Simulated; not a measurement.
# B4Ir4Eu2, PBE: a self-consistent calculation at fixed positions

Program: an electronic-structure code (development build), plane waves with its own PAW datasets. The cell matches entry 1510674 of the Crystallography Open Database, at 1.032 times its volume per atom.

## Input

Lengths are in Å, energies in eV and positions fractional. Keys for the starting density, mixing and convergence are left out.

```yaml
crystal:
  lattice:
    - [0.0, 4.721589, 3.039242]
    - [0.0, -4.721589, 3.039242]
    - [5.393214, 0.0, -3.039242]
  atoms:
    - { symbol: B, position: [0.699, 0.801, 0.25] }
    - { symbol: B, position: [0.051, 0.449, 0.25] }
    - { symbol: B, position: [0.301, 0.199, 0.75] }
    - { symbol: B, position: [0.949, 0.551, 0.75] }
    - { symbol: Ir, position: [0.74475, 0.49475, 0.9895] }
    - { symbol: Ir, position: [0.00525, 0.75525, 0.5105] }
    - { symbol: Ir, position: [0.25525, 0.50525, 0.0105] }
    - { symbol: Ir, position: [0.99475, 0.24475, 0.4895] }
    - { symbol: Eu, position: [0.375, 0.125, 0.25] }
    - { symbol: Eu, position: [0.625, 0.875, 0.75] }
kpoints:
  mp_grid: { grid: [4, 4, 4], shift: [0.0, 0.0, 0.0] }
magnetization:
  spin_polarized: false
scf:
  occupations: { method: fermi_dirac }
  lower_state_search: "off"
hamiltonian:
  pseudopotentials: { kind: paw }
  xc: pbe
basis:
  ecutwfc: 420
```

## Result

- Free energy: -65891.8284 eV per cell, -6589.1828 eV per atom (its zero depends on the PAW datasets)
- Energy extrapolated to zero smearing: -65890.9557 eV per cell
- Valence electrons: 114
- k-points at the start of the run: 18
- Spin: not polarised

Electrons near each atom are the smooth valence density's integral over a sphere (radii in Å: B 1.15, Ir 1.40, Eu 1.40). The spheres may overlap, only waves up to 11 Å⁻¹ are summed, and the values aren't ionic charges.

| Atom | Electrons |
|---|---|
| B 1 | 3.09 |
| B 2 | 3.09 |
| B 3 | 3.09 |
| B 4 | 3.09 |
| Ir 5 | 16.33 |
| Ir 6 | 16.33 |
| Ir 7 | 16.33 |
| Ir 8 | 16.33 |
| Eu 9 | 14.72 |
| Eu 10 | 14.72 |

Long-wave Fourier components of the smooth valence density, as its integral over the cell times exp(-iG·r), in electrons:

| h k l | d, Å | Re | Im |
|---|---|---|---|
| 0 1 0 | 4.619 | -10.4 | 0.00 |
| 0 1 -1 | 4.619 | -10.4 | 0.00 |
| 1 0 0 | 4.619 | 10.4 | 0.00 |
| 1 0 -1 | 4.619 | -10.4 | 0.00 |
| 1 -1 1 | 3.553 | -14.7 | 0.00 |
| 1 -1 -1 | 3.553 | 14.7 | 0.00 |
| 0 1 1 | 2.941 | -33.1 | 0.00 |
| 0 1 -2 | 2.941 | -33.1 | 0.00 |
| 1 0 1 | 2.941 | -33.1 | 0.00 |
| 1 0 -2 | 2.941 | 33.1 | 0.00 |
| 1 -2 0 | 2.706 | -1.78 | 0.00 |
| 1 -2 1 | 2.706 | 1.78 | 0.00 |
| 2 -1 0 | 2.706 | 1.78 | 0.00 |
| 2 -1 -1 | 2.706 | 1.78 | 0.00 |

This state isn't known to be the ground state.
